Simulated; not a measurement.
# ZnTb, a composed functional: a self-consistent calculation at fixed positions

Program: an electronic-structure code (development build), plane waves with its own PAW datasets. The cell matches entry 1540130 of the Crystallography Open Database, at 0.962 times its volume per atom.

## Input

Lengths are in Å, energies in eV and positions fractional. Keys for the starting density, mixing and convergence are left out.

```yaml
crystal:
  lattice:
    - [3.53004428, 0.0, 0.0]
    - [0.0, 3.53004428, 0.0]
    - [0.0, 0.0, 3.53004428]
  atoms:
    - { symbol: Zn, position: [0.5, 0.5, 0.5] }
    - { symbol: Tb, position: [0.0, 0.0, 0.0] }
kpoints:
  mp_grid: { grid: [5, 5, 5], shift: [0.5, 0.5, 0.5] }
magnetization:
  spin_polarized: false
scf:
  occupations: { method: fermi_dirac, width: 0.0781 }
  lower_state_search: "off"
hamiltonian:
  pseudopotentials: { kind: paw }
  xc:
    exchange: { pbe: { weight: 1.0, kappa: 0.847, mu: 0.1146 } }
    correlation: pbe
basis:
  ecutwfc: 420
```

## Result

- Free energy: -13080.4068 eV per cell, -6540.2034 eV per atom (its zero depends on the PAW datasets)
- Energy extrapolated to zero smearing: -13080.1162 eV per cell
- Valence electrons: 31
- k-points at the start of the run: 10
- Spin: not polarised

Electrons near each atom are the smooth valence density's integral over a sphere (radii in Å: Zn 1.40, Tb 1.40). The spheres may overlap, only waves up to 11 Å⁻¹ are summed, and the values aren't ionic charges.

| Atom | Electrons |
|---|---|
| Zn 1 | 11.32 |
| Tb 2 | 16.97 |

Long-wave Fourier components of the smooth valence density, as its integral over the cell times exp(-iG·r), in electrons:

| h k l | d, Å | Re | Im |
|---|---|---|---|
| 0 0 1 | 3.530 | 3.82 | 0.00 |
| 0 1 0 | 3.530 | 3.82 | 0.00 |
| 1 0 0 | 3.530 | 3.82 | 0.00 |
| 0 1 1 | 2.496 | 17.4 | 0.00 |
| 0 1 -1 | 2.496 | 17.4 | 0.00 |
| 1 0 1 | 2.496 | 17.4 | 0.00 |
| 1 0 -1 | 2.496 | 17.4 | 0.00 |
| 1 1 0 | 2.496 | 17.4 | 0.00 |
| 1 -1 0 | 2.496 | 17.4 | 0.00 |
| 1 1 1 | 2.038 | 1.61 | 0.00 |
| 1 1 -1 | 2.038 | 1.61 | 0.00 |
| 1 -1 1 | 2.038 | 1.61 | 0.00 |
| 1 -1 -1 | 2.038 | 1.61 | 0.00 |
| 0 0 2 | 1.765 | 12.1 | 0.00 |

This state isn't known to be the ground state.
